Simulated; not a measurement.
# YbS, RPBE with spin-orbit coupling: a self-consistent calculation at fixed positions

Program: an electronic-structure code (development build), plane waves with its own PAW datasets. The cell is a known structure type with other elements put in, then strained and with its atoms displaced. It was generated, and needn't be a real material.

## Input

Lengths are in Å, energies in eV and positions fractional. Keys for the starting density, mixing and convergence are left out.

```yaml
crystal:
  lattice:
    - [0.032337, 2.621993, 2.540014]
    - [2.710372, -0.023233, 2.595584]
    - [2.667863, 2.635054, 0.019276]
  atoms:
    - { symbol: Yb, position: [0.050008, 0.95048, 0.066728], spin: 1, spin_axis: [0.71146, 0.70271, 0.00514] }
    - { symbol: S, position: [0.546447, 0.494077, 0.461105] }
kpoints:
  mp_grid: { grid: [6, 6, 6], shift: [0.0, 0.0, 0.5] }
magnetization:
  noncollinear: true
  spin_orbit: true
scf:
  occupations: { method: fermi_dirac }
hamiltonian:
  pseudopotentials: { kind: paw_fr }
  xc: rpbe
basis:
  ecutwfc: 420
```

## Result

- Free energy: -14731.7124 eV per cell, -7365.8562 eV per atom (its zero depends on the PAW datasets)
- Energy extrapolated to zero smearing: -14731.6819 eV per cell
- Valence electrons: 30
- k-points at the start of the run: 216
- Spin: spinor wavefunctions, with every site's spin moment under 0.01 μB

Electrons near each atom are the smooth valence density's integral over a sphere (radii in Å: Yb 1.40, S 1.32). The spheres may overlap, only waves up to 11 Å⁻¹ are summed, and the values aren't ionic charges.

| Atom | Electrons |
|---|---|
| Yb 1 | 22.43 |
| S 2 | 5.74 |

Long-wave Fourier components of the smooth valence density, as its integral over the cell times exp(-iG·r), in electrons:

| h k l | d, Å | Re | Im |
|---|---|---|---|
| 0 1 0 | 3.075 | 13.1 | 5.03 |
| 1 1 1 | 3.039 | 12.4 | -6.80 |
| 0 0 1 | 3.009 | 12.4 | -7.42 |
| 1 0 0 | 2.988 | 13.1 | -4.31 |
| 0 1 1 | 2.672 | 17.3 | -1.04 |
| 1 0 1 | 2.640 | 13.3 | -10.2 |
| 1 1 0 | 2.557 | 16.7 | -0.54 |
| 1 -1 0 | 1.881 | 9.51 | -6.65 |
| 1 1 2 | 1.875 | 7.91 | -8.07 |
| 1 2 1 | 1.875 | 11.5 | -1.21 |
| 0 1 -1 | 1.850 | 8.57 | 7.10 |
| 2 1 1 | 1.824 | 8.32 | -7.28 |
| 1 0 -1 | 1.822 | 11.0 | 0.86 |
| 0 2 1 | 1.620 | 8.76 | 1.82 |

This state isn't known to be the ground state.
